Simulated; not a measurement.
# Cu2As2Mg2SnTiPt, a composed functional: a self-consistent calculation at fixed positions

Program: an electronic-structure code (development build), plane waves with its own PAW datasets. The cell is a stack of two films. It was generated, and needn't be a real material.

## Input

Lengths are in Å, energies in eV and positions fractional. Keys for the starting density, mixing and convergence are left out.

```yaml
crystal:
  lattice:
    - [6.158222, -0.004499, -0.00775]
    - [-0.003018, 4.122877, 0.004032]
    - [-0.008253, 0.006401, 6.54284]
  atoms:
    - { symbol: Cu, position: [0.795262, 0.700357, 0.158069] }
    - { symbol: Cu, position: [0.793846, 0.059884, 0.441052] }
    - { symbol: As, position: [0.509593, 0.108741, 0.134215] }
    - { symbol: As, position: [0.154826, 0.576174, 0.447411] }
    - { symbol: Mg, position: [0.05594, 0.122254, 0.1029] }
    - { symbol: Mg, position: [0.545533, 0.607638, 0.375561] }
    - { symbol: Sn, position: [0.889187, 0.989241, 0.768005] }
    - { symbol: Ti, position: [0.427592, 0.972607, 0.750994] }
    - { symbol: Pt, position: [0.663318, 0.465474, 0.742374] }
kpoints:
  mp_grid: { grid: [3, 5, 3], shift: [0.5, 0.0, 0.0] }
magnetization:
  spin_polarized: false
scf:
  occupations: { method: fermi_dirac }
  lower_state_search: "off"
hamiltonian:
  pseudopotentials: { kind: paw }
  xc: { exchange: { slater: 0.61, rpw86: 0.39 }, correlation: lyp }
basis:
  ecutwfc: 420
```

## Result

- Free energy: -47249.2018 eV per cell, -5249.9113 eV per atom (its zero depends on the PAW datasets)
- Energy extrapolated to zero smearing: -47249.1217 eV per cell
- Valence electrons: 132
- k-points at the start of the run: 23
- Spin: not polarised

Electrons near each atom are the smooth valence density's integral over a sphere (radii in Å: Cu 1.40, As 1.40, Mg 1.40, Sn 1.40, Ti 1.40, Pt 1.40). The spheres may overlap, only waves up to 11 Å⁻¹ are summed, and the values aren't ionic charges.

| Atom | Electrons |
|---|---|
| Cu 1 | 18.76 |
| Cu 2 | 18.87 |
| As 3 | 14.17 |
| As 4 | 13.89 |
| Mg 5 | 9.09 |
| Mg 6 | 9.68 |
| Sn 7 | 12.79 |
| Ti 8 | 10.91 |
| Pt 9 | 17.32 |

Long-wave Fourier components of the smooth valence density, as its integral over the cell times exp(-iG·r), in electrons:

| h k l | d, Å | Re | Im |
|---|---|---|---|
| 0 0 1 | 6.543 | -9.28 | -9.03 |
| 1 0 0 | 6.158 | -4.64 | 39.9 |
| 1 0 -1 | 4.490 | -4.87 | 5.40 |
| 1 0 1 | 4.479 | -1.83 | -5.13 |
| 0 1 0 | 4.123 | 13.9 | 6.31 |
| 0 1 1 | 3.491 | 16.8 | -1.95 |
| 0 1 -1 | 3.485 | 1.56 | -4.93 |
| 1 -1 0 | 3.428 | 10.2 | 3.01 |
| 1 1 0 | 3.424 | 0.67 | 9.94 |
| 0 0 2 | 3.271 | -13.7 | -6.35 |
| 2 0 0 | 3.079 | -5.95 | 0.48 |
| 1 -1 -1 | 3.040 | 5.27 | -19.2 |
| 1 1 1 | 3.034 | -9.36 | 1.90 |
| 1 1 -1 | 3.033 | -31.1 | -33.7 |

This state isn't known to be the ground state.
